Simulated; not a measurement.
# Pb2Se2Te, HSE06: a self-consistent calculation at fixed positions

Program: an electronic-structure code (development build), plane waves with its own PAW datasets. The cell is a known structure type with other elements put in, at an estimated volume. It was generated, and needn't be a real material.

## Input

Lengths are in Å, energies in eV and positions fractional. Keys for the starting density, mixing and convergence are left out.

```yaml
crystal:
  lattice:
    - [4.212641, 0.0, 0.0]
    - [-2.10632, 3.64826, 0.0]
    - [-2.10632, 1.216087, 9.781151]
  atoms:
    - { symbol: Pb, position: [0.39806, 0.60194, 0.19418] }
    - { symbol: Pb, position: [0.60194, 0.39806, 0.80582] }
    - { symbol: Se, position: [0.2116, 0.7884, 0.6348] }
    - { symbol: Se, position: [0.7884, 0.2116, 0.3652] }
    - { symbol: Te, position: [0.0, 0.0, 0.0] }
kpoints:
  mp_grid: { grid: [3, 3, 1], shift: [0, 0, 0] }
magnetization:
  spin_polarized: false
scf:
  occupations: { method: fermi_dirac }
hamiltonian:
  pseudopotentials: { kind: paw }
  xc: hse06
basis:
  ecutwfc: 420
```

## Result

The hybrid ran on the mesh above. Its free energy and density were then corrected to a 5×5×2 mesh, by adding the change that a PBE run showed between the two meshes.

- Free energy: -41746.0526 eV per cell, -8349.2105 eV per atom (its zero depends on the PAW datasets)
- Valence electrons: 76
- k-points at the start of the run: 4
- Spin: not polarised

Electrons near each atom are the smooth valence density's integral over a sphere (radii in Å: Pb 1.40, Se 1.40, Te 1.40). The spheres may overlap, only waves up to 11 Å⁻¹ are summed, and the values aren't ionic charges.

| Atom | Electrons |
|---|---|
| Pb 1 | 11.88 |
| Pb 2 | 11.88 |
| Se 3 | 14.78 |
| Se 4 | 14.78 |
| Te 5 | 14.19 |

Long-wave Fourier components of the smooth valence density, as its integral over the cell times exp(-iG·r), in electrons:

| h k l | d, Å | Re | Im |
|---|---|---|---|
| 0 0 1 | 9.781 | 3.60 | 0.00 |
| 0 0 2 | 4.891 | -6.82 | 0.00 |
| 0 1 0 | 3.620 | 2.49 | 0.00 |
| 1 -1 -1 | 3.620 | 2.53 | 0.00 |
| 1 0 0 | 3.620 | 2.49 | 0.00 |
| 0 1 1 | 3.540 | -5.58 | 0.00 |
| 1 -1 0 | 3.540 | -5.58 | 0.00 |
| 1 0 -1 | 3.540 | -5.58 | 0.00 |
| 0 1 -1 | 3.267 | 9.62 | 0.00 |
| 1 -1 -2 | 3.267 | 9.61 | 0.00 |
| 1 0 1 | 3.267 | 9.62 | 0.00 |
| 0 0 3 | 3.260 | 14.9 | 0.00 |
| 0 1 2 | 3.098 | 45.7 | 0.00 |
| 1 0 -2 | 3.098 | 45.7 | 0.00 |

This state isn't known to be the ground state.
